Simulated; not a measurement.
# SbKF6Cs2, a composed functional: a self-consistent calculation at fixed positions

Program: an electronic-structure code (development build), plane waves with its own PAW datasets. The cell is a known structure type with other elements put in, at an estimated volume. It was generated, and needn't be a real material.

## Input

Lengths are in Å, energies in eV and positions fractional. Keys for the starting density, mixing and convergence are left out.

```yaml
crystal:
  lattice:
    - [0.0, 4.782225, 4.782225]
    - [4.782225, 0.0, 4.782225]
    - [4.782225, 4.782225, 0.0]
  atoms:
    - { symbol: Sb, position: [0.0, 0.0, 0.0] }
    - { symbol: K, position: [0.5, 0.5, 0.5] }
    - { symbol: F, position: [0.765, 0.235, 0.235] }
    - { symbol: F, position: [0.235, 0.765, 0.235] }
    - { symbol: F, position: [0.235, 0.765, 0.765] }
    - { symbol: F, position: [0.765, 0.235, 0.765] }
    - { symbol: F, position: [0.235, 0.235, 0.765] }
    - { symbol: F, position: [0.765, 0.765, 0.235] }
    - { symbol: Cs, position: [0.25, 0.25, 0.25] }
    - { symbol: Cs, position: [0.75, 0.75, 0.75] }
kpoints:
  mp_grid: { grid: [3, 3, 3], shift: [0.0, 0.0, 0.0] }
magnetization:
  spin_polarized: false
scf:
  occupations: { method: cold, width: 0.0107 }
  lower_state_search: "off"
hamiltonian:
  pseudopotentials: { kind: paw }
  xc: { exchange: r2scan, correlation: pbe }
basis:
  ecutwfc: 500
```

## Result

- Free energy: -24280.9501 eV per cell, -2428.0950 eV per atom (its zero depends on the PAW datasets)
- Energy extrapolated to zero smearing: -24280.9501 eV per cell
- Valence electrons: 84
- k-points at the start of the run: 4
- Spin: not polarised

Electrons near each atom are the smooth valence density's integral over a sphere (radii in Å: Sb 1.40, K 1.40, F 0.96, Cs 1.40). The spheres may overlap, only waves up to 11 Å⁻¹ are summed, and the values aren't ionic charges.

| Atom | Electrons |
|---|---|
| Sb 1 | 12.74 |
| K 2 | 7.91 |
| F 3 | 6.72 |
| F 4 | 6.72 |
| F 5 | 6.72 |
| F 6 | 6.72 |
| F 7 | 6.72 |
| F 8 | 6.72 |
| Cs 9 | 6.68 |
| Cs 10 | 6.68 |

Long-wave Fourier components of the smooth valence density, as its integral over the cell times exp(-iG·r), in electrons:

| h k l | d, Å | Re | Im |
|---|---|---|---|
| 0 0 1 | 5.522 | 8.60 | 0.00 |
| 0 1 0 | 5.522 | 8.60 | 0.00 |
| 1 0 0 | 5.522 | 8.60 | 0.00 |
| 1 1 1 | 5.522 | 8.60 | 0.00 |
| 0 1 1 | 4.782 | 20.5 | 0.00 |
| 1 0 1 | 4.782 | 20.5 | 0.00 |
| 1 1 0 | 4.782 | 20.5 | 0.00 |
| 0 1 -1 | 3.381 | 11.2 | 0.00 |
| 1 0 -1 | 3.381 | 11.2 | 0.00 |
| 1 1 2 | 3.381 | 11.2 | 0.00 |
| 1 2 1 | 3.381 | 11.2 | 0.00 |
| 1 -1 0 | 3.381 | 11.2 | 0.00 |
| 2 1 1 | 3.381 | 11.2 | 0.00 |
| 0 1 2 | 2.884 | 2.59 | 0.00 |

This state isn't known to be the ground state.
